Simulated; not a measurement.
# Sr4Si4N8, r2SCAN: a self-consistent calculation at fixed positions

Program: an electronic-structure code (development build), plane waves with its own PAW datasets. The cell is a known structure type with other elements put in, at an estimated volume, with no exact symmetry. It was generated, and needn't be a real material.

## Input

Lengths are in Å, energies in eV and positions fractional. Keys for the starting density, mixing and convergence are left out.

```yaml
crystal:
  lattice:
    - [5.94323822, -0.02597542, 0.01110955]
    - [-0.03165984, 7.24603282, -0.01177546]
    - [-2.17050675, 0.00137621, 5.01043871]
  atoms:
    - { symbol: Sr, position: [0.353907, 0.560278, 0.165252] }
    - { symbol: Sr, position: [0.62802, 0.107019, 0.299205] }
    - { symbol: Sr, position: [0.638311, 0.402205, 0.810577] }
    - { symbol: Sr, position: [0.316283, 0.93621, 0.648922] }
    - { symbol: Si, position: [0.097793, 0.120402, 0.015294] }
    - { symbol: Si, position: [0.932002, 0.64352, 0.479465] }
    - { symbol: Si, position: [0.922584, 0.838918, 0.951342] }
    - { symbol: Si, position: [0.098361, 0.359058, 0.548321] }
    - { symbol: "N", position: [0.24978, 0.602174, 0.573652] }
    - { symbol: "N", position: [0.751989, 0.074538, 0.923307] }
    - { symbol: "N", position: [0.790935, 0.403634, 0.381888] }
    - { symbol: "N", position: [0.212897, 0.902982, 0.108816] }
    - { symbol: "N", position: [0.231191, 0.232647, 0.364661] }
    - { symbol: "N", position: [0.826372, 0.733709, 0.120921] }
    - { symbol: "N", position: [0.793295, 0.791387, 0.617198] }
    - { symbol: "N", position: [0.260454, 0.262983, 0.894721] }
kpoints:
  mp_grid: { grid: [4, 3, 4], shift: [0.5, 0.5, 0.0] }
magnetization:
  spin_polarized: false
scf:
  occupations: { method: gaussian, width: 0.2565 }
  lower_state_search: "off"
hamiltonian:
  pseudopotentials: { kind: paw }
  xc: r2scan
basis:
  ecutwfc: 500
```

## Result

- Free energy: -19871.5142 eV per cell, -1241.9696 eV per atom (its zero depends on the PAW datasets)
- Energy extrapolated to zero smearing: -19871.5142 eV per cell
- Valence electrons: 96
- k-points at the start of the run: 24
- Spin: not polarised

Electrons near each atom are the smooth valence density's integral over a sphere (radii in Å: Sr 1.40, Si 1.40, N 1.02). The spheres may overlap, only waves up to 11 Å⁻¹ are summed, and the values aren't ionic charges.

| Atom | Electrons |
|---|---|
| Sr 1 | 8.11 |
| Sr 2 | 8.21 |
| Sr 3 | 8.13 |
| Sr 4 | 8.14 |
| Si 5 | 5.30 |
| Si 6 | 5.20 |
| Si 7 | 6.80 |
| Si 8 | 5.20 |
| N 9 | 5.05 |
| N 10 | 4.95 |
| N 11 | 5.12 |
| N 12 | 5.27 |
| N 13 | 5.06 |
| N 14 | 5.27 |
| N 15 | 5.16 |
| N 16 | 5.12 |

Long-wave Fourier components of the smooth valence density, as the integral over the cell of the density times exp(-iG·r), in electrons:

| h k l | d, Å | Re | Im |
|---|---|---|---|
| 0 1 0 | 7.246 | 1.05 | -2.54 |
| 1 0 0 | 5.458 | -2.99 | -3.01 |
| 0 0 1 | 5.014 | 0.59 | -2.31 |
| 1 0 -1 | 4.745 | -0.23 | 2.27 |
| 1 -1 0 | 4.379 | 1.50 | -6.44 |
| 1 1 0 | 4.340 | 0.98 | 6.06 |
| 0 1 -1 | 4.130 | 5.96 | -2.08 |
| 0 1 1 | 4.117 | 3.75 | 0.09 |
| 1 -1 -1 | 3.979 | 5.84 | -2.44 |
| 1 1 -1 | 3.960 | 3.65 | 2.99 |
| 0 2 0 | 3.623 | 0.74 | 1.23 |
| 1 0 1 | 3.127 | -0.77 | 0.85 |
| 1 -2 0 | 3.031 | -6.64 | -4.59 |
| 1 2 0 | 3.006 | -9.11 | 0.49 |

This state isn't known to be the ground state.
